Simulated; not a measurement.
# Se7TiP2K, PBE with spin-orbit coupling: a self-consistent calculation at fixed positions

Program: an electronic-structure code (development build), plane waves with its own PAW datasets. The cell is a known structure type with other elements put in, at an estimated volume. It was generated, and needn't be a real material.

## Input

Lengths are in Å, energies in eV and positions fractional. Keys for the starting density, mixing and convergence are left out.

```yaml
crystal:
  lattice:
    - [4.550892, 5.094108, 0.0]
    - [4.550892, -5.094108, 0.0]
    - [1.010874, 0.0, -6.660517]
  atoms:
    - { symbol: Se, position: [0.68501, 0.63181, 0.2895] }
    - { symbol: Se, position: [0.36819, 0.31499, 0.7105] }
    - { symbol: Se, position: [0.014, 0.986, 0.0] }
    - { symbol: Se, position: [0.8589, 0.5259, 0.8233] }
    - { symbol: Se, position: [0.4741, 0.1411, 0.1767] }
    - { symbol: Se, position: [0.181, 0.5426, 0.2334] }
    - { symbol: Se, position: [0.4574, 0.819, 0.7666] }
    - { symbol: Ti, position: [0.5, 0.5, 0.0] }
    - { symbol: P, position: [0.94832, 0.65352, 0.0836] }
    - { symbol: P, position: [0.34648, 0.05168, 0.9164] }
    - { symbol: K, position: [0.893, 0.107, 0.5] }
kpoints:
  mp_grid: { grid: [3, 3, 3], shift: [0.5, 0.5, 0.5] }
magnetization:
  noncollinear: true
  spin_orbit: true
scf:
  occupations: { method: fermi_dirac }
hamiltonian:
  pseudopotentials: { kind: paw_fr }
  xc: pbe
basis:
  ecutwfc: 420
```

## Result

- Free energy: -43839.0890 eV per cell, -3985.3717 eV per atom (its zero depends on the PAW datasets)
- Energy extrapolated to zero smearing: -43839.0156 eV per cell
- Valence electrons: 143
- k-points at the start of the run: 10
- Spin: spinor wavefunctions, with every site's spin moment under 0.01 μB

Electrons near each atom are the smooth valence density's integral over a sphere (radii in Å: Se 1.40, Ti 1.40, P 1.39, K 1.40). The spheres may overlap, only waves up to 11 Å⁻¹ are summed, and the values aren't ionic charges.

| Atom | Electrons |
|---|---|
| Se 1 | 15.15 |
| Se 2 | 15.15 |
| Se 3 | 15.15 |
| Se 4 | 15.16 |
| Se 5 | 15.16 |
| Se 6 | 15.18 |
| Se 7 | 15.18 |
| Ti 8 | 10.88 |
| P 9 | 5.31 |
| P 10 | 5.31 |
| K 11 | 7.80 |

Long-wave Fourier components of the smooth valence density, as its integral over the cell times exp(-iG·r), in electrons:

| h k l | d, Å | Re | Im |
|---|---|---|---|
| 0 1 0 | 6.745 | -17.4 | 4.07 |
| 1 0 0 | 6.745 | -17.4 | -4.07 |
| 0 0 1 | 6.660 | 33.3 | 0.00 |
| 1 -1 0 | 5.094 | 17.4 | -14.0 |
| 0 1 1 | 5.030 | 3.85 | 10.7 |
| 1 0 1 | 5.030 | 3.85 | -10.7 |
| 1 1 0 | 4.499 | -11.0 | 0.00 |
| 0 1 -1 | 4.493 | -2.99 | 0.16 |
| 1 0 -1 | 4.493 | -2.99 | -0.16 |
| 1 -1 1 | 4.046 | 5.43 | -18.4 |
| 1 -1 -1 | 4.046 | 5.43 | -18.4 |
| 1 1 1 | 4.019 | 24.2 | 0.00 |
| 1 1 -1 | 3.493 | -12.2 | 0.00 |
| 0 2 0 | 3.372 | 23.6 | -21.8 |

A later search on this cell and these settings reached a state 5.5 meV per atom lower, so the state above isn't the ground state.
